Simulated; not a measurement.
# AsFe2Na3Se6, a composed functional: a self-consistent calculation at fixed positions

Program: an electronic-structure code (development build), plane waves with its own PAW datasets. The cell is a known structure type with other elements put in, at an estimated volume. It was generated, and needn't be a real material.

## Input

Lengths are in Å, energies in eV and positions fractional. Keys for the starting density, mixing and convergence are left out.

```yaml
crystal:
  lattice:
    - [3.199593, 5.537041, 0.0]
    - [3.199593, -5.537041, 0.0]
    - [2.139577, 0.0, -6.454356]
  atoms:
    - { symbol: As, position: [0.0, 0.0, 0.0] }
    - { symbol: Fe, position: [0.6675, 0.3325, 0.0] }
    - { symbol: Fe, position: [0.3325, 0.6675, 0.0] }
    - { symbol: Na, position: [0.5, 0.5, 0.5] }
    - { symbol: Na, position: [0.8315, 0.1685, 0.5] }
    - { symbol: Na, position: [0.1685, 0.8315, 0.5] }
    - { symbol: Se, position: [0.6185, 0.9303, 0.2103] }
    - { symbol: Se, position: [0.0697, 0.3815, 0.7897] }
    - { symbol: Se, position: [0.3815, 0.0697, 0.7897] }
    - { symbol: Se, position: [0.9303, 0.6185, 0.2103] }
    - { symbol: Se, position: [0.7499, 0.7499, 0.8031] }
    - { symbol: Se, position: [0.2501, 0.2501, 0.1969] }
kpoints:
  mp_grid: { grid: [4, 4, 3], shift: [0.0, 0.0, 0.5] }
magnetization:
  spin_polarized: false
scf:
  occupations: { method: fermi_dirac, width: 0.0385 }
  lower_state_search: "off"
hamiltonian:
  pseudopotentials: { kind: paw }
  xc: { exchange: { pbe: 0.75, slater: 0.25 }, correlation: pbe }
basis:
  ecutwfc: 420
```

## Result

- Free energy: -50811.2558 eV per cell, -4234.2713 eV per atom (its zero depends on the PAW datasets)
- Energy extrapolated to zero smearing: -50811.2541 eV per cell
- Valence electrons: 170
- k-points at the start of the run: 17
- Spin: not polarised

Electrons near each atom are the smooth valence density's integral over a sphere (radii in Å: As 1.40, Fe 1.40, Na 1.40, Se 1.40). The spheres may overlap, only waves up to 11 Å⁻¹ are summed, and the values aren't ionic charges.

| Atom | Electrons |
|---|---|
| As 1 | 14.51 |
| Fe 2 | 15.52 |
| Fe 3 | 15.52 |
| Na 4 | 8.37 |
| Na 5 | 8.34 |
| Na 6 | 8.34 |
| Se 7 | 15.12 |
| Se 8 | 15.12 |
| Se 9 | 15.12 |
| Se 10 | 15.12 |
| Se 11 | 15.12 |
| Se 12 | 15.12 |

Long-wave Fourier components of the smooth valence density, as its integral over the cell times exp(-iG·r), in electrons:

| h k l | d, Å | Re | Im |
|---|---|---|---|
| 0 0 1 | 6.454 | 42.3 | 0.00 |
| 1 -1 0 | 5.537 | 4.91 | 0.00 |
| 0 1 0 | 5.326 | 3.33 | 0.00 |
| 1 0 0 | 5.326 | 3.33 | 0.00 |
| 0 1 1 | 4.811 | 3.33 | 0.00 |
| 1 0 1 | 4.811 | 3.33 | 0.00 |
| 1 -1 1 | 4.202 | 2.21 | 0.00 |
| 1 -1 -1 | 4.202 | 2.21 | 0.00 |
| 0 1 -1 | 3.644 | -3.23 | 0.00 |
| 1 0 -1 | 3.644 | -3.23 | 0.00 |
| 0 0 2 | 3.227 | -3.26 | 0.00 |
| 0 1 2 | 3.175 | -6.94 | 0.00 |
| 1 0 2 | 3.175 | -6.94 | 0.00 |
| 1 1 1 | 3.157 | 8.73 | 0.00 |

This state isn't known to be the ground state.
